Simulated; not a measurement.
# TbSe, r2SCANh: a self-consistent calculation at fixed positions

Program: an electronic-structure code (development build), plane waves with its own PAW datasets. The cell is a known structure type with other elements put in, at an estimated volume. It was generated, and needn't be a real material.

## Input

Lengths are in Å, energies in eV and positions fractional. Keys for the starting density, mixing and convergence are left out.

```yaml
crystal:
  lattice:
    - [0.0, 2.878724, 2.878724]
    - [2.878724, 0.0, 2.878724]
    - [2.878724, 2.878724, 0.0]
  atoms:
    - { symbol: Tb, position: [0.0, 0.0, 0.0], spin: 6.0 }
    - { symbol: Se, position: [0.5, 0.5, 0.5] }
kpoints:
  mp_grid: { grid: [3, 3, 3], shift: [0, 0, 0] }
magnetization:
  spin_polarized: true
scf:
  occupations: { method: fermi_dirac }
hamiltonian:
  pseudopotentials: { kind: paw }
  xc: r2scanh
basis:
  ecutwfc: 500
```

## Result

The hybrid ran on the mesh above. Its free energy and density were then corrected to a 5×5×5 mesh, by adding the change that an r2SCAN run showed between the two meshes.

- Free energy: -15437.6563 eV per cell, -7718.8281 eV per atom (its zero depends on the PAW datasets)
- Valence electrons: 35
- k-points at the start of the run: 4
- Spin: collinear
- Total spin moment of the cell: about 5.8 μB

Electrons near each atom are the smooth valence density's integral over a sphere (radii in Å: Tb 1.40, Se 1.40). The spheres may overlap, only waves up to 11 Å⁻¹ are summed, and the values aren't ionic charges. The spin moments are the program's own, from other spheres that don't overlap.

| Atom | Electrons | Spin moment, μB |
|---|---|---|
| Tb 1 | 16.69 | 5.84 |
| Se 2 | 15.27 | -0.05 |

Long-wave Fourier components of the smooth valence density, as its integral over the cell times exp(-iG·r), in electrons:

| h k l | d, Å | Re | Im |
|---|---|---|---|
| 0 0 1 | 3.324 | 0.72 | 0.00 |
| 0 1 0 | 3.324 | 0.72 | 0.00 |
| 1 0 0 | 3.324 | 0.72 | 0.00 |
| 1 1 1 | 3.324 | 0.72 | 0.00 |
| 0 1 1 | 2.879 | 21.7 | 0.00 |
| 1 0 1 | 2.879 | 21.7 | 0.00 |
| 1 1 0 | 2.879 | 21.7 | 0.00 |
| 0 1 -1 | 2.036 | 15.7 | 0.00 |
| 1 0 -1 | 2.036 | 15.7 | 0.00 |
| 1 1 2 | 2.036 | 15.7 | 0.00 |
| 1 2 1 | 2.036 | 15.7 | 0.00 |
| 1 -1 0 | 2.036 | 15.7 | 0.00 |
| 2 1 1 | 2.036 | 15.7 | 0.00 |
| 0 1 2 | 1.736 | -0.49 | 0.00 |

This state isn't known to be the ground state. A hybrid can settle in a wrong state on a partly filled d or f shell, so these values are doubtful.
